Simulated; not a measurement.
# N4Al2, a composed functional: a self-consistent calculation at fixed positions

Program: an electronic-structure code (development build), plane waves with its own PAW datasets. The cell is a known structure type with other elements put in, at an estimated volume. It was generated, and needn't be a real material.

## Input

Lengths are in Å, energies in eV and positions fractional. Keys for the starting density, mixing and convergence are left out.

```yaml
crystal:
  lattice:
    - [2.966616, 0.0, 0.0]
    - [0.0, 4.553509, 0.0]
    - [0.0, 0.0, 4.475885]
  atoms:
    - { symbol: "N", position: [0.0, 0.347, 0.258] }
    - { symbol: "N", position: [0.5, 0.153, 0.758] }
    - { symbol: "N", position: [0.0, 0.653, 0.742] }
    - { symbol: "N", position: [0.5, 0.847, 0.242] }
    - { symbol: Al, position: [0.0, 0.0, 0.0] }
    - { symbol: Al, position: [0.5, 0.5, 0.5] }
kpoints:
  mp_grid: { grid: [6, 4, 4], shift: [0.0, 0.5, 0.5] }
magnetization:
  spin_polarized: false
scf:
  occupations: { method: fermi_dirac }
  lower_state_search: "off"
hamiltonian:
  pseudopotentials: { kind: paw }
  xc: { exchange: { b88: 0.27, slater: 0.73 }, correlation: pbesol }
basis:
  ecutwfc: 420
```

## Result

- Free energy: -2513.4066 eV per cell, -418.9011 eV per atom (its zero depends on the PAW datasets)
- Energy extrapolated to zero smearing: -2513.3328 eV per cell
- Valence electrons: 26
- k-points at the start of the run: 16
- Spin: not polarised

Electrons near each atom are the smooth valence density's integral over a sphere (radii in Å: N 1.02, Al 1.40). The spheres may overlap, only waves up to 11 Å⁻¹ are summed, and the values aren't ionic charges.

| Atom | Electrons |
|---|---|
| N 1 | 4.62 |
| N 2 | 4.62 |
| N 3 | 4.62 |
| N 4 | 4.62 |
| Al 5 | 3.58 |
| Al 6 | 3.58 |

Long-wave Fourier components of the smooth valence density, as its integral over the cell times exp(-iG·r), in electrons:

| h k l | d, Å | Re | Im |
|---|---|---|---|
| 0 1 1 | 3.192 | 1.75 | 0.00 |
| 0 1 -1 | 3.192 | 1.75 | 0.00 |
| 1 1 0 | 2.486 | -5.88 | 0.00 |
| 1 -1 0 | 2.486 | -5.88 | 0.00 |
| 1 0 1 | 2.473 | -0.29 | 0.00 |
| 1 0 -1 | 2.473 | -0.29 | 0.00 |
| 0 2 0 | 2.277 | -3.33 | 0.00 |
| 0 0 2 | 2.238 | -9.49 | 0.00 |
| 1 1 1 | 2.173 | -7.43 | 0.00 |
| 1 1 -1 | 2.173 | 7.43 | 0.00 |
| 1 -1 1 | 2.173 | 7.43 | 0.00 |
| 1 -1 -1 | 2.173 | -7.43 | 0.00 |
| 0 2 1 | 2.029 | 7.69 | 0.00 |
| 0 2 -1 | 2.029 | -7.69 | 0.00 |

This state isn't known to be the ground state.
